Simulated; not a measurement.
# SbTh, a composed functional: a self-consistent calculation at fixed positions

Program: an electronic-structure code (development build), plane waves with its own PAW datasets. The cell is a known structure type with other elements put in, then strained and with its atoms displaced. It was generated, and needn't be a real material.

## Input

Lengths are in Å, energies in eV and positions fractional. Keys for the starting density, mixing and convergence are left out.

```yaml
crystal:
  lattice:
    - [0.192656, 3.082568, 3.391769]
    - [3.359207, 0.042742, 3.541684]
    - [3.255616, 3.128892, 0.146332]
  atoms:
    - { symbol: Sb, position: [0.505479, 0.518183, 0.490767] }
    - { symbol: Th, position: [0.01625, 0.997745, 0.98127] }
kpoints:
  mp_grid: { grid: [5, 5, 5], shift: [0.5, 0.5, 0.5] }
magnetization:
  spin_polarized: false
scf:
  occupations: { method: fermi_dirac }
  lower_state_search: "off"
hamiltonian:
  pseudopotentials: { kind: paw }
  xc:
    exchange: { pbe: { weight: 1.0, kappa: 1.039, mu: 0.1566 } }
    correlation: pbe
basis:
  ecutwfc: 420
```

## Result

- Free energy: -19543.9370 eV per cell, -9771.9685 eV per atom (its zero depends on the PAW datasets)
- Energy extrapolated to zero smearing: -19543.9101 eV per cell
- Valence electrons: 27
- k-points at the start of the run: 63
- Spin: not polarised

Electrons near each atom are the smooth valence density's integral over a sphere (radii in Å: Sb 1.40, Th 1.40). The spheres may overlap, only waves up to 11 Å⁻¹ are summed, and the values aren't ionic charges.

| Atom | Electrons |
|---|---|
| Sb 1 | 13.30 |
| Th 2 | 8.47 |

Long-wave Fourier components of the smooth valence density, as its integral over the cell times exp(-iG·r), in electrons:

| h k l | d, Å | Re | Im |
|---|---|---|---|
| 1 1 1 | 3.860 | -4.94 | 1.15 |
| 0 1 0 | 3.788 | -4.94 | 1.30 |
| 0 0 1 | 3.649 | -5.06 | 0.03 |
| 1 0 0 | 3.575 | -5.07 | -0.18 |
| 1 1 0 | 3.383 | 14.4 | -1.86 |
| 0 1 1 | 3.201 | 13.5 | 0.03 |
| 1 0 1 | 3.083 | 12.9 | 0.28 |
| 1 2 1 | 2.437 | 9.44 | -1.39 |
| 0 1 -1 | 2.282 | 8.53 | -1.36 |
| 2 1 1 | 2.276 | 8.55 | -0.98 |
| 1 1 2 | 2.253 | 8.39 | 0.04 |
| 1 0 -1 | 2.228 | 8.29 | -0.98 |
| 1 -1 0 | 2.190 | 8.01 | 0.33 |
| 2 2 1 | 2.068 | -4.56 | 1.37 |

This state isn't known to be the ground state.
